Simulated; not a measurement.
# V, r2SCAN: a self-consistent calculation at fixed positions

Program: an electronic-structure code (development build), plane waves with its own PAW datasets. The cell is a known structure type with other elements put in, at an estimated volume. It was generated, and needn't be a real material.

## Input

Lengths are in Å, energies in eV and positions fractional. Keys for the starting density, mixing and convergence are left out.

```yaml
crystal:
  lattice:
    - [0.0, 1.987791, 1.987791]
    - [1.987791, 0.0, 1.987791]
    - [1.987791, 1.987791, 0.0]
  atoms:
    - { symbol: V, position: [0.0, 0.0, 0.0] }
kpoints:
  mp_grid: { grid: [8, 8, 8], shift: [0.0, 0.0, 0.0] }
magnetization:
  spin_polarized: false
scf:
  occupations: { method: fermi_dirac, width: 0.1361 }
  lower_state_search: "off"
hamiltonian:
  pseudopotentials: { kind: paw }
  xc: r2scan
basis:
  ecutwfc: 500
```

## Result

- Free energy: -2916.7404 eV per cell, -2916.7404 eV per atom (its zero depends on the PAW datasets)
- Energy extrapolated to zero smearing: -2916.6860 eV per cell
- Valence electrons: 13
- k-points at the start of the run: 29
- Spin: not polarised

Electrons near each atom are the smooth valence density's integral over a sphere (radii in Å: V 1.40). The spheres may overlap, only waves up to 11 Å⁻¹ are summed, and the values aren't ionic charges.

| Atom | Electrons |
|---|---|
| V 1 | 12.12 |

Long-wave Fourier components of the smooth valence density, as its integral over the cell times exp(-iG·r), in electrons:

| h k l | d, Å | Re | Im |
|---|---|---|---|
| 0 0 1 | 2.295 | 6.53 | 0.00 |
| 0 1 0 | 2.295 | 6.53 | 0.00 |
| 1 0 0 | 2.295 | 6.53 | 0.00 |
| 1 1 1 | 2.295 | 6.53 | 0.00 |
| 0 1 1 | 1.988 | 5.58 | 0.00 |
| 1 0 1 | 1.988 | 5.58 | 0.00 |
| 1 1 0 | 1.988 | 5.58 | 0.00 |
| 0 1 -1 | 1.406 | 3.35 | 0.00 |
| 1 0 -1 | 1.406 | 3.35 | 0.00 |
| 1 1 2 | 1.406 | 3.35 | 0.00 |
| 1 2 1 | 1.406 | 3.35 | 0.00 |
| 1 -1 0 | 1.406 | 3.35 | 0.00 |
| 2 1 1 | 1.406 | 3.35 | 0.00 |
| 0 1 2 | 1.199 | 2.21 | 0.00 |

This state isn't known to be the ground state.
